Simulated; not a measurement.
# Mg4C3Tl2, r2SCAN: a self-consistent calculation at fixed positions

Program: an electronic-structure code (development build), plane waves with its own PAW datasets. The cell is a stack of two films. It was generated, and needn't be a real material.

## Input

Lengths are in Å, energies in eV and positions fractional. Keys for the starting density, mixing and convergence are left out.

```yaml
crystal:
  lattice:
    - [3.359776, 0.024139, 0.038116]
    - [0.020289, -3.486924, 0.002022]
    - [0.139675, -0.005563, 13.209443]
  atoms:
    - { symbol: Mg, position: [0.969517, 0.342684, 0.28603] }
    - { symbol: Mg, position: [0.495217, 0.783239, 0.142205] }
    - { symbol: C, position: [0.454439, 0.799467, 0.305433] }
    - { symbol: C, position: [0.990526, 0.350043, 0.126992] }
    - { symbol: C, position: [0.855729, 0.208744, 0.043806] }
    - { symbol: Mg, position: [0.547353, 0.22506, 0.619354] }
    - { symbol: Mg, position: [0.563014, 0.214072, 0.916194] }
    - { symbol: Tl, position: [0.062026, 0.682738, 0.470183] }
    - { symbol: Tl, position: [0.070327, 0.71205, 0.7624] }
kpoints:
  mp_grid: { grid: [5, 5, 2], shift: [0.5, 0.0, 0.0] }
magnetization:
  spin_polarized: false
scf:
  occupations: { method: fermi_dirac }
  lower_state_search: "off"
hamiltonian:
  pseudopotentials: { kind: paw }
  xc: r2scan
basis:
  ecutwfc: 500
```

## Result

- Free energy: -31373.5014 eV per cell, -3485.9446 eV per atom (its zero depends on the PAW datasets)
- Energy extrapolated to zero smearing: -31373.4453 eV per cell
- Valence electrons: 78
- k-points at the start of the run: 26
- Spin: not polarised

Electrons near each atom are the smooth valence density's integral over a sphere (radii in Å: Mg 1.40, C 1.06, Tl 1.40). The spheres may overlap, only waves up to 11 Å⁻¹ are summed, and the values aren't ionic charges.

| Atom | Electrons |
|---|---|
| Mg 1 | 9.26 |
| Mg 2 | 9.21 |
| C 3 | 3.49 |
| C 4 | 4.29 |
| C 5 | 4.24 |
| Mg 6 | 8.82 |
| Mg 7 | 9.08 |
| Tl 8 | 11.35 |
| Tl 9 | 11.39 |

Long-wave Fourier components of the smooth valence density, as its integral over the cell times exp(-iG·r), in electrons:

| h k l | d, Å | Re | Im |
|---|---|---|---|
| 0 0 1 | 13.207 | -1.01 | -2.95 |
| 0 0 2 | 6.604 | -5.57 | -3.24 |
| 0 0 3 | 4.402 | -4.70 | 0.38 |
| 0 1 0 | 3.487 | -5.04 | -0.77 |
| 0 1 1 | 3.372 | 6.91 | -2.82 |
| 0 1 -1 | 3.370 | 2.58 | -9.59 |
| 1 0 0 | 3.359 | 1.93 | 1.47 |
| 0 0 4 | 3.302 | -1.13 | 0.66 |
| 1 0 1 | 3.273 | -8.07 | 1.61 |
| 1 0 -1 | 3.239 | -9.97 | 9.16 |
| 0 1 2 | 3.085 | 3.43 | -7.27 |
| 0 1 -2 | 3.082 | 2.77 | -2.13 |
| 1 0 2 | 3.021 | -3.78 | 12.7 |
| 1 0 -2 | 2.968 | -7.42 | -6.56 |

This state isn't known to be the ground state.
